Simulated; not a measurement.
# N2OH2, PBE: a self-consistent calculation at fixed positions

Program: an electronic-structure code (development build), plane waves with its own PAW datasets. The system is an isolated atom, molecule or cluster in a periodic box.

## Input

Lengths are in Å, energies in eV and positions fractional. Keys for the starting density, mixing and convergence are left out.

```yaml
crystal:
  lattice:
    - [10.148956, 0.0, 0.0]
    - [0.0, 10.808624, 0.0]
    - [0.0, 0.0, 11.573527]
  atoms:
    - { symbol: "N", position: [0.495300946, 0.506376361, 0.397030578], spin: 0.3333 }
    - { symbol: "N", position: [0.438616133, 0.427221947, 0.45842337], spin: 0.3333 }
    - { symbol: O, position: [0.47624176, 0.423741228, 0.57150097], spin: 0.3333 }
    - { symbol: H, position: [0.561383867, 0.576258772, 0.422296874] }
    - { symbol: H, position: [0.449797133, 0.504656086, 0.602969422] }
kpoints:
  mp_grid: { grid: [1, 1, 1], shift: [0.0, 0.0, 0.0] }
magnetization:
  spin_polarized: true
scf:
  occupations: { method: fermi_dirac }
hamiltonian:
  pseudopotentials: { kind: paw }
  xc: pbe
basis:
  ecutwfc: 420
total_charge: 1
```

## Result

- Free energy: -1355.2739 eV per cell, -271.0548 eV per atom (its zero depends on the PAW datasets)
- Energy extrapolated to zero smearing: -1355.2448 eV per cell
- Valence electrons: 17
- k-points at the start of the run: 1
- Spin: collinear
- Total spin moment of the cell: about 1.0 μB

Electrons near each atom are the smooth valence density's integral over a sphere (radii in Å: N 1.02, O 0.95, H 0.66). The spheres may overlap, only waves up to 11 Å⁻¹ are summed, and the values aren't ionic charges. The spin moments are the program's own, from other spheres that don't overlap.

| Atom | Electrons | Spin moment, μB |
|---|---|---|
| N 1 | 5.28 | 0.14 |
| N 2 | 5.46 | 0.11 |
| O 3 | 5.88 | 0.09 |
| H 4 | 0.81 | 0.04 |
| H 5 | 0.97 | 0.00 |

Long-wave Fourier components of the smooth valence density, as its integral over the cell times exp(-iG·r), in electrons:

| h k l | d, Å | Re | Im |
|---|---|---|---|
| 0 0 1 | 11.573 | -14.6 | -1.42 |
| 0 1 0 | 10.809 | -15.3 | -4.27 |
| 1 0 0 | 10.149 | -15.9 | -2.70 |
| 0 1 1 | 7.899 | 14.0 | 5.38 |
| 0 1 -1 | 7.899 | 12.2 | 2.40 |
| 1 0 1 | 7.631 | 13.8 | 3.73 |
| 1 0 -1 | 7.631 | 13.6 | 1.16 |
| 1 1 0 | 7.399 | 13.1 | 6.32 |
| 1 -1 0 | 7.399 | 15.6 | -1.60 |
| 1 1 1 | 6.234 | -12.1 | -7.06 |
| 1 1 -1 | 6.234 | -10.2 | -4.42 |
| 1 -1 1 | 6.234 | -12.6 | 0.05 |
| 1 -1 -1 | 6.234 | -14.2 | 2.90 |
| 0 0 2 | 5.787 | 8.76 | 1.89 |

This state isn't known to be the ground state.
